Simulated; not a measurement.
# Pt4Al4Ca4, PBE: a self-consistent calculation at fixed positions

Program: an electronic-structure code (development build), plane waves with its own PAW datasets. The cell is strained, with displaced atoms. It was generated, and needn't be a real material.

## Input

Lengths are in Å, energies in eV and positions fractional. Keys for the starting density, mixing and convergence are left out.

```yaml
crystal:
  lattice:
    - [7.213478, -0.041313, 0.031021]
    - [-0.024733, 4.099145, -0.054454]
    - [0.033601, -0.098526, 7.704721]
  atoms:
    - { symbol: Pt, position: [0.808515, 0.243168, 0.393269] }
    - { symbol: Pt, position: [0.708385, 0.698151, 0.890094] }
    - { symbol: Pt, position: [0.296544, 0.227366, 0.129117] }
    - { symbol: Pt, position: [0.235161, 0.776046, 0.608176] }
    - { symbol: Al, position: [0.144353, 0.223331, 0.411157] }
    - { symbol: Al, position: [0.366139, 0.757473, 0.936414] }
    - { symbol: Al, position: [0.631781, 0.24782, 0.060037] }
    - { symbol: Al, position: [0.87482, 0.723322, 0.56169] }
    - { symbol: Ca, position: [0.471643, 0.74742, 0.334651] }
    - { symbol: Ca, position: [0.997125, 0.261086, 0.830099] }
    - { symbol: Ca, position: [0.967588, 0.761388, 0.193785] }
    - { symbol: Ca, position: [0.545049, 0.26169, 0.655704] }
kpoints:
  mp_grid: { grid: [3, 5, 3], shift: [0.0, 0.5, 0.0] }
magnetization:
  spin_polarized: false
scf:
  occupations: { method: fermi_dirac }
  lower_state_search: "off"
hamiltonian:
  pseudopotentials: { kind: paw }
  xc: pbe
basis:
  ecutwfc: 420
```

## Result

- Free energy: -59519.2831 eV per cell, -4959.9403 eV per atom (its zero depends on the PAW datasets)
- Energy extrapolated to zero smearing: -59519.1766 eV per cell
- Valence electrons: 124
- k-points at the start of the run: 23
- Spin: not polarised

Electrons near each atom are the smooth valence density's integral over a sphere (radii in Å: Pt 1.40, Al 1.40, Ca 1.40). The spheres may overlap, only waves up to 11 Å⁻¹ are summed, and the values aren't ionic charges.

| Atom | Electrons |
|---|---|
| Pt 1 | 17.26 |
| Pt 2 | 17.22 |
| Pt 3 | 17.22 |
| Pt 4 | 17.10 |
| Al 5 | 2.51 |
| Al 6 | 2.29 |
| Al 7 | 2.45 |
| Al 8 | 2.41 |
| Ca 9 | 8.68 |
| Ca 10 | 8.56 |
| Ca 11 | 8.68 |
| Ca 12 | 8.66 |

Long-wave Fourier components of the smooth valence density, as its integral over the cell times exp(-iG·r), in electrons:

| h k l | d, Å | Re | Im |
|---|---|---|---|
| 0 0 1 | 7.702 | -3.64 | -2.53 |
| 1 0 0 | 7.213 | -1.31 | 1.74 |
| 1 0 1 | 5.287 | -4.57 | 0.19 |
| 1 0 -1 | 5.243 | 2.45 | 4.00 |
| 0 1 0 | 4.098 | -0.17 | -0.71 |
| 0 0 2 | 3.851 | -4.28 | 0.96 |
| 0 1 -1 | 3.657 | 7.73 | 4.40 |
| 2 0 0 | 3.607 | -19.8 | 8.48 |
| 1 -1 0 | 3.581 | -1.00 | -4.47 |
| 0 1 1 | 3.579 | -14.8 | -4.04 |
| 1 1 0 | 3.545 | 3.79 | -10.5 |
| 1 0 2 | 3.409 | -42.9 | 7.02 |
| 1 0 -2 | 3.385 | 38.6 | -3.18 |
| 1 -1 1 | 3.281 | 34.3 | -7.12 |

This state isn't known to be the ground state.
